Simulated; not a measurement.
# SmBrBi2O4, a composed functional: a self-consistent calculation at fixed positions

Program: an electronic-structure code (development build), plane waves with its own PAW datasets. The cell is a known structure type with other elements put in, then strained and with its atoms displaced. It was generated, and needn't be a real material.

## Input

Lengths are in Å, energies in eV and positions fractional. Keys for the starting density, mixing and convergence are left out.

```yaml
crystal:
  lattice:
    - [3.889494, -0.123894, -0.071565]
    - [-0.123894, 4.033467, 0.029781]
    - [-0.16899, 0.070324, 9.042839]
  atoms:
    - { symbol: Sm, position: [0.000268, 0.978429, 0.971616] }
    - { symbol: Br, position: [0.99395, 0.992168, 0.48893] }
    - { symbol: Bi, position: [0.518075, 0.471024, 0.739838] }
    - { symbol: Bi, position: [0.494119, 0.489252, 0.276252] }
    - { symbol: O, position: [0.507431, 0.005029, 0.850361] }
    - { symbol: O, position: [0.029199, 0.43481, 0.855454] }
    - { symbol: O, position: [0.549165, 0.008662, 0.174784] }
    - { symbol: O, position: [0.965755, 0.431767, 0.151585] }
kpoints:
  mp_grid: { grid: [5, 5, 2], shift: [0.5, 0.0, 0.0] }
magnetization:
  spin_polarized: false
scf:
  occupations: { method: gaussian, width: 0.2657 }
hamiltonian:
  pseudopotentials: { kind: paw }
  xc: { exchange: r2scan, correlation: pbe }
basis:
  ecutwfc: 500
```

## Result

- Free energy: -38141.8360 eV per cell, -4767.7295 eV per atom (its zero depends on the PAW datasets)
- Energy extrapolated to zero smearing: -38141.6991 eV per cell
- Valence electrons: 77
- k-points at the start of the run: 26
- Spin: not polarised

Electrons near each atom are the smooth valence density's integral over a sphere (radii in Å: Sm 1.40, Br 1.40, Bi 1.40, O 0.95). The spheres may overlap, only waves up to 11 Å⁻¹ are summed, and the values aren't ionic charges.

| Atom | Electrons |
|---|---|
| Sm 1 | 13.83 |
| Br 2 | 6.11 |
| Bi 3 | 12.71 |
| Bi 4 | 12.68 |
| O 5 | 5.82 |
| O 6 | 5.82 |
| O 7 | 5.68 |
| O 8 | 5.68 |

Long-wave Fourier components of the smooth valence density, as its integral over the cell times exp(-iG·r), in electrons:

| h k l | d, Å | Re | Im |
|---|---|---|---|
| 0 0 1 | 9.038 | 18.0 | 1.50 |
| 0 0 2 | 4.519 | -13.0 | 7.64 |
| 0 1 0 | 4.027 | -3.64 | -5.45 |
| 1 0 0 | 3.882 | -4.47 | 2.83 |
| 0 1 1 | 3.697 | 8.71 | -0.03 |
| 0 1 -1 | 3.660 | 7.49 | -2.55 |
| 1 0 -1 | 3.615 | 7.75 | -0.91 |
| 1 0 1 | 3.521 | 10.4 | 2.31 |
| 0 1 2 | 3.027 | 24.0 | 6.73 |
| 0 0 3 | 3.013 | -7.47 | 5.72 |
| 1 0 -2 | 2.999 | 24.6 | -2.63 |
| 0 1 -2 | 2.987 | 24.6 | 2.03 |
| 1 0 2 | 2.893 | 29.2 | -0.35 |
| 1 -1 0 | 2.886 | 8.78 | 1.08 |

This state isn't known to be the ground state.
